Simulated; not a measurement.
# Cu4S8Y4, r2SCAN: a self-consistent calculation at fixed positions

Program: an electronic-structure code (development build), plane waves with its own PAW datasets. The cell is disordered. It was generated, and needn't be a real material.

## Input

Lengths are in Å, energies in eV and positions fractional. Keys for the starting density, mixing and convergence are left out.

```yaml
crystal:
  lattice:
    - [7.740175, -0.277832, -1.00118]
    - [1.078165, 6.685801, -0.199858]
    - [-0.311294, 0.462903, 6.931252]
  atoms:
    - { symbol: Cu, position: [0.339917, 0.027172, 0.803227] }
    - { symbol: Cu, position: [0.711032, 0.627486, 0.769878] }
    - { symbol: Cu, position: [0.414286, 0.751477, 0.220641] }
    - { symbol: Cu, position: [0.813784, 0.976265, 0.171827] }
    - { symbol: S, position: [0.425569, 0.605325, 0.883264] }
    - { symbol: S, position: [0.692903, 0.830041, 0.452031] }
    - { symbol: S, position: [0.418302, 0.037561, 0.456094] }
    - { symbol: S, position: [0.487047, 0.128482, 0.142369] }
    - { symbol: "Y", position: [0.73325, 0.411546, 0.30682] }
    - { symbol: "Y", position: [0.066387, 0.768589, 0.915362] }
    - { symbol: "Y", position: [0.692409, 0.171991, 0.749478] }
    - { symbol: "Y", position: [0.187075, 0.416395, 0.347567] }
    - { symbol: S, position: [0.021432, 0.185441, 0.030981] }
    - { symbol: S, position: [0.023075, 0.304449, 0.679792] }
    - { symbol: S, position: [0.29375, 0.755052, 0.562177] }
    - { symbol: S, position: [0.251454, 0.3571, 0.948171] }
kpoints:
  mp_grid: { grid: [3, 3, 3], shift: [0.5, 0.0, 0.5] }
magnetization:
  spin_polarized: false
scf:
  occupations: { method: fermi_dirac }
  lower_state_search: "off"
hamiltonian:
  pseudopotentials: { kind: paw }
  xc: r2scan
total_charge: 1
basis:
  ecutwfc: 500
```

## Result

- Free energy: -49220.5943 eV per cell, -3076.2871 eV per atom (its zero depends on the PAW datasets)
- Energy extrapolated to zero smearing: -49220.4329 eV per cell
- Valence electrons: 167
- k-points at the start of the run: 14
- Spin: not polarised

Electrons near each atom are the smooth valence density's integral over a sphere (radii in Å: Cu 1.40, S 1.32, Y 1.40). The spheres may overlap, only waves up to 11 Å⁻¹ are summed, and the values aren't ionic charges.

| Atom | Electrons |
|---|---|
| Cu 1 | 18.26 |
| Cu 2 | 18.19 |
| Cu 3 | 18.27 |
| Cu 4 | 18.22 |
| S 5 | 5.25 |
| S 6 | 5.26 |
| S 7 | 5.36 |
| S 8 | 5.28 |
| Y 9 | 8.62 |
| Y 10 | 8.66 |
| Y 11 | 8.68 |
| Y 12 | 8.68 |
| S 13 | 5.32 |
| S 14 | 5.26 |
| S 15 | 5.25 |
| S 16 | 5.39 |

Long-wave Fourier components of the smooth valence density, as its integral over the cell times exp(-iG·r), in electrons:

| h k l | d, Å | Re | Im |
|---|---|---|---|
| 1 0 0 | 7.621 | -22.0 | 3.10 |
| 0 0 1 | 6.838 | 19.3 | 2.72 |
| 0 1 0 | 6.712 | 17.0 | 16.4 |
| 1 0 -1 | 5.616 | 1.84 | -2.61 |
| 1 1 0 | 5.408 | -7.73 | -19.5 |
| 0 1 1 | 4.920 | 16.3 | -0.95 |
| 1 -1 0 | 4.733 | -4.55 | 11.7 |
| 1 0 1 | 4.688 | 7.45 | -2.27 |
| 0 1 -1 | 4.669 | 7.18 | 7.38 |
| 1 1 -1 | 4.429 | -12.4 | 25.1 |
| 1 -1 -1 | 4.194 | -32.6 | -5.11 |
| 1 1 1 | 4.076 | 27.0 | -11.8 |
| 2 0 0 | 3.810 | -30.8 | 21.4 |
| 1 -1 1 | 3.646 | 49.6 | 3.92 |

This state isn't known to be the ground state.
